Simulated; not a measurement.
# Sb4, PBE: a self-consistent calculation at fixed positions

Program: an electronic-structure code (development build), plane waves with its own PAW datasets. The cell is a known structure type with other elements put in, then strained and with its atoms displaced. It was generated, and needn't be a real material.

## Input

Lengths are in Å, energies in eV and positions fractional. Keys for the starting density, mixing and convergence are left out.

```yaml
crystal:
  lattice:
    - [4.774641, 0.0257, 0.044734]
    - [0.0257, 4.743942, -0.074442]
    - [0.044734, -0.074442, 4.757239]
  atoms:
    - { symbol: Sb, position: [0.002913, 0.512192, 0.473437] }
    - { symbol: Sb, position: [0.445744, 0.050145, 0.512033] }
    - { symbol: Sb, position: [0.511183, 0.516683, 0.010222] }
    - { symbol: Sb, position: [0.022007, 0.970603, 0.930176] }
kpoints:
  mp_grid: { grid: [4, 4, 4], shift: [0.0, 0.0, 0.5] }
magnetization:
  spin_polarized: false
scf:
  occupations: { method: gaussian, width: 0.0994 }
  lower_state_search: "off"
hamiltonian:
  pseudopotentials: { kind: paw }
  xc: pbe
basis:
  ecutwfc: 420
```

## Result

- Free energy: -25936.5725 eV per cell, -6484.1431 eV per atom (its zero depends on the PAW datasets)
- Energy extrapolated to zero smearing: -25936.5668 eV per cell
- Valence electrons: 60
- k-points at the start of the run: 32
- Spin: not polarised

Electrons near each atom are the smooth valence density's integral over a sphere (radii in Å: Sb 1.40). The spheres may overlap, only waves up to 11 Å⁻¹ are summed, and the values aren't ionic charges.

| Atom | Electrons |
|---|---|
| Sb 1 | 12.99 |
| Sb 2 | 13.01 |
| Sb 3 | 12.96 |
| Sb 4 | 13.00 |

Long-wave Fourier components of the smooth valence density, as its integral over the cell times exp(-iG·r), in electrons:

| h k l | d, Å | Re | Im |
|---|---|---|---|
| 1 0 0 | 4.774 | 0.59 | -4.96 |
| 0 0 1 | 4.755 | -0.94 | 3.18 |
| 0 1 0 | 4.742 | -0.69 | 0.65 |
| 0 1 -1 | 3.412 | -0.31 | -2.09 |
| 1 0 1 | 3.401 | -0.58 | 5.29 |
| 1 1 0 | 3.383 | -0.11 | -0.57 |
| 1 -1 0 | 3.345 | 1.50 | -9.15 |
| 1 0 -1 | 3.337 | -2.21 | 0.47 |
| 0 1 1 | 3.306 | -0.97 | 11.7 |
| 1 -1 1 | 2.783 | 31.4 | 7.09 |
| 1 1 -1 | 2.768 | 31.9 | -5.35 |
| 1 1 1 | 2.745 | 31.5 | 2.06 |
| 1 -1 -1 | 2.692 | 27.7 | -0.26 |
| 2 0 0 | 2.387 | 26.5 | 1.28 |

This state isn't known to be the ground state.
